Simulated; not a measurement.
# Fe2Nb4F8, r2SCAN: a self-consistent calculation at fixed positions

Program: an electronic-structure code (development build), plane waves with its own PAW datasets. The cell is a known structure type with other elements put in, at an estimated volume. It was generated, and needn't be a real material.

## Input

Lengths are in Å, energies in eV and positions fractional. Keys for the starting density, mixing and convergence are left out.

```yaml
crystal:
  lattice:
    - [3.154417, 0.0, 0.0]
    - [1.577209, -5.205908, 0.0]
    - [0.0, 0.0, -10.666078]
  atoms:
    - { symbol: Fe, position: [0.1128, 0.7744, 0.75] }
    - { symbol: Fe, position: [0.8872, 0.2256, 0.25] }
    - { symbol: Nb, position: [0.3686, 0.2628, 0.9286] }
    - { symbol: Nb, position: [0.6314, 0.7372, 0.4286] }
    - { symbol: Nb, position: [0.6314, 0.7372, 0.0714] }
    - { symbol: Nb, position: [0.3686, 0.2628, 0.5714] }
    - { symbol: F, position: [0.0, 0.0, 0.0] }
    - { symbol: F, position: [0.0, 0.0, 0.5] }
    - { symbol: F, position: [0.4656, 0.0688, 0.75] }
    - { symbol: F, position: [0.5344, 0.9312, 0.25] }
    - { symbol: F, position: [0.264, 0.472, 0.3891] }
    - { symbol: F, position: [0.736, 0.528, 0.8891] }
    - { symbol: F, position: [0.736, 0.528, 0.6109] }
    - { symbol: F, position: [0.264, 0.472, 0.1109] }
kpoints:
  mp_grid: { grid: [6, 4, 2], shift: [0.5, 0.0, 0.0] }
magnetization:
  spin_polarized: false
scf:
  occupations: { method: gaussian, width: 0.0135 }
  lower_state_search: "off"
hamiltonian:
  pseudopotentials: { kind: paw }
  xc: r2scan
total_charge: -1
basis:
  ecutwfc: 500
```

## Result

- Free energy: -33676.3569 eV per cell, -2405.4541 eV per atom (its zero depends on the PAW datasets)
- Energy extrapolated to zero smearing: -33676.3550 eV per cell
- Valence electrons: 141
- k-points at the start of the run: 24
- Spin: not polarised

Electrons near each atom are the smooth valence density's integral over a sphere (radii in Å: Fe 1.40, Nb 1.40, F 0.96). The spheres may overlap, only waves up to 11 Å⁻¹ are summed, and the values aren't ionic charges.

| Atom | Electrons |
|---|---|
| Fe 1 | 15.24 |
| Fe 2 | 15.24 |
| Nb 3 | 11.51 |
| Nb 4 | 11.51 |
| Nb 5 | 11.51 |
| Nb 6 | 11.51 |
| F 7 | 6.83 |
| F 8 | 6.83 |
| F 9 | 6.79 |
| F 10 | 6.79 |
| F 11 | 6.82 |
| F 12 | 6.82 |
| F 13 | 6.82 |
| F 14 | 6.82 |

Long-wave Fourier components of the smooth valence density, as its integral over the cell times exp(-iG·r), in electrons:

| h k l | d, Å | Re | Im |
|---|---|---|---|
| 0 0 2 | 5.333 | 1.69 | 0.00 |
| 0 1 0 | 5.206 | 0.23 | 0.00 |
| 0 1 1 | 4.678 | -8.09 | 0.00 |
| 0 1 -1 | 4.678 | 8.09 | 0.00 |
| 0 1 2 | 3.725 | -8.45 | 0.00 |
| 0 1 -2 | 3.725 | -8.45 | 0.00 |
| 1 0 0 | 3.019 | -2.62 | 0.00 |
| 1 1 0 | 3.019 | -2.62 | 0.00 |
| 0 1 3 | 2.936 | 40.4 | 0.00 |
| 0 1 -3 | 2.936 | -40.4 | 0.00 |
| 1 1 1 | 2.905 | -11.9 | 0.00 |
| 1 1 -1 | 2.905 | 11.9 | 0.00 |
| 1 0 1 | 2.905 | 11.9 | 0.00 |
| 1 0 -1 | 2.905 | -11.9 | 0.00 |

This state isn't known to be the ground state.
